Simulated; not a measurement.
# Ti2Si4, r2SCAN: a self-consistent calculation at fixed positions

Program: an electronic-structure code (development build), plane waves with its own PAW datasets. The cell matches entry 1010453 of the Crystallography Open Database, at 0.995 times its volume per atom.

## Input

Lengths are in Å, energies in eV and positions fractional. Keys for the starting density, mixing and convergence are left out.

```yaml
crystal:
  lattice:
    - [-4.111223, 2.382573, 0.0]
    - [0.0, 2.382573, 4.254487]
    - [4.111223, 2.382573, 0.0]
  atoms:
    - { symbol: Ti, position: [0.0, 0.0, 0.0] }
    - { symbol: Ti, position: [0.75, 0.5, 0.25] }
    - { symbol: Si, position: [0.667, 0.0, 0.333] }
    - { symbol: Si, position: [0.333, 0.0, 0.667] }
    - { symbol: Si, position: [0.083, 0.5, 0.917] }
    - { symbol: Si, position: [0.417, 0.5, 0.583] }
kpoints:
  mp_grid: { grid: [5, 4, 5], shift: [0.5, 0.0, 0.5] }
magnetization:
  spin_polarized: false
scf:
  occupations: { method: fermi_dirac, width: 0.0224 }
  lower_state_search: "off"
hamiltonian:
  pseudopotentials: { kind: paw }
  xc: r2scan
basis:
  ecutwfc: 500
```

## Result

- Free energy: -7568.1833 eV per cell, -1261.3639 eV per atom (its zero depends on the PAW datasets)
- Energy extrapolated to zero smearing: -7568.1824 eV per cell
- Valence electrons: 40
- k-points at the start of the run: 33
- Spin: not polarised

Electrons near each atom are the smooth valence density's integral over a sphere (radii in Å: Ti 1.40, Si 1.40). The spheres may overlap, only waves up to 11 Å⁻¹ are summed, and the values aren't ionic charges.

| Atom | Electrons |
|---|---|
| Ti 1 | 11.26 |
| Ti 2 | 11.26 |
| Si 3 | 3.61 |
| Si 4 | 3.61 |
| Si 5 | 3.61 |
| Si 6 | 3.61 |

Long-wave Fourier components of the smooth valence density, as its integral over the cell times exp(-iG·r), in electrons:

| h k l | d, Å | Re | Im |
|---|---|---|---|
| 0 0 1 | 3.710 | 6.82 | -6.82 |
| 0 1 1 | 3.710 | 6.82 | 6.82 |
| 1 0 0 | 3.710 | 6.82 | 6.82 |
| 1 1 0 | 3.710 | 6.82 | -6.82 |
| 1 1 -1 | 2.956 | 12.4 | 0.00 |
| 1 -1 -1 | 2.956 | 12.4 | 0.00 |
| 0 1 -1 | 2.337 | 5.39 | -5.39 |
| 0 2 1 | 2.337 | 5.39 | -5.39 |
| 1 2 0 | 2.337 | 5.39 | 5.39 |
| 1 -1 0 | 2.337 | 5.39 | -5.39 |
| 1 0 -2 | 2.288 | 6.23 | -6.23 |
| 1 -1 -2 | 2.288 | 6.23 | 6.23 |
| 2 0 -1 | 2.288 | 6.23 | -6.23 |
| 2 1 -1 | 2.288 | 6.23 | 6.23 |

This state isn't known to be the ground state.
